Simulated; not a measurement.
# Li5Pd4Yb6, PBE: a self-consistent calculation at fixed positions

Program: an electronic-structure code (development build), plane waves with its own PAW datasets. The cell is disordered. It was generated, and needn't be a real material.

## Input

Lengths are in Å, energies in eV and positions fractional. Keys for the starting density, mixing and convergence are left out.

```yaml
crystal:
  lattice:
    - [6.206481, -0.088926, -1.034212]
    - [0.321615, 5.925463, 0.360238]
    - [0.403479, -0.439141, 6.971567]
  atoms:
    - { symbol: Li, position: [0.072245, 0.719366, 0.796006] }
    - { symbol: Li, position: [0.904339, 0.433866, 0.643389] }
    - { symbol: Li, position: [0.476975, 0.810035, 0.659333] }
    - { symbol: Li, position: [0.776483, 0.013134, 0.730537] }
    - { symbol: Li, position: [0.272501, 0.663746, 0.079856] }
    - { symbol: Pd, position: [0.502186, 0.348489, 0.091359] }
    - { symbol: Pd, position: [0.606409, 0.71161, 0.973669] }
    - { symbol: Pd, position: [0.682489, 0.043987, 0.269795] }
    - { symbol: Pd, position: [0.935968, 0.771936, 0.164473] }
    - { symbol: Yb, position: [0.250255, 0.059983, 0.237627] }
    - { symbol: Yb, position: [0.640984, 0.617644, 0.374799] }
    - { symbol: Yb, position: [0.9277, 0.354564, 0.014472] }
    - { symbol: Yb, position: [0.190781, 0.518447, 0.414006] }
    - { symbol: Yb, position: [0.522194, 0.377427, 0.719317] }
    - { symbol: Yb, position: [0.157062, 0.091924, 0.636822] }
kpoints:
  mp_grid: { grid: [3, 3, 3], shift: [0.0, 0.0, 0.5] }
magnetization:
  spin_polarized: false
scf:
  occupations: { method: fermi_dirac }
  lower_state_search: "off"
hamiltonian:
  pseudopotentials: { kind: paw }
  xc: pbe
basis:
  ecutwfc: 420
```

## Result

- Free energy: -111678.0469 eV per cell, -7445.2031 eV per atom (its zero depends on the PAW datasets)
- Energy extrapolated to zero smearing: -111677.7880 eV per cell
- Valence electrons: 231
- k-points at the start of the run: 14
- Spin: not polarised

Electrons near each atom are the smooth valence density's integral over a sphere (radii in Å: Li 1.40, Pd 1.40, Yb 1.40). The spheres may overlap, only waves up to 11 Å⁻¹ are summed, and the values aren't ionic charges.

| Atom | Electrons |
|---|---|
| Li 1 | 2.92 |
| Li 2 | 3.26 |
| Li 3 | 3.26 |
| Li 4 | 2.90 |
| Li 5 | 3.64 |
| Pd 6 | 17.77 |
| Pd 7 | 17.64 |
| Pd 8 | 17.53 |
| Pd 9 | 17.79 |
| Yb 10 | 22.37 |
| Yb 11 | 22.42 |
| Yb 12 | 22.30 |
| Yb 13 | 22.41 |
| Yb 14 | 22.44 |
| Yb 15 | 22.30 |

Long-wave Fourier components of the smooth valence density, as its integral over the cell times exp(-iG·r), in electrons:

| h k l | d, Å | Re | Im |
|---|---|---|---|
| 0 0 1 | 6.958 | 6.86 | -41.1 |
| 1 0 0 | 6.255 | -14.7 | 0.75 |
| 0 1 0 | 5.942 | -23.9 | -14.6 |
| 1 0 -1 | 4.918 | -4.88 | 35.4 |
| 0 1 1 | 4.528 | 17.7 | -12.5 |
| 0 1 -1 | 4.510 | -24.8 | 4.49 |
| 1 0 1 | 4.424 | 7.10 | 24.6 |
| 1 1 0 | 4.373 | -3.08 | -17.9 |
| 1 -1 0 | 4.246 | 40.8 | -19.0 |
| 1 1 -1 | 3.827 | -13.0 | -30.1 |
| 1 -1 -1 | 3.751 | -14.6 | -14.1 |
| 1 1 1 | 3.589 | 12.4 | 16.8 |
| 1 -1 1 | 3.509 | -11.1 | 1.39 |
| 0 0 2 | 3.479 | -15.9 | -17.4 |

This state isn't known to be the ground state.
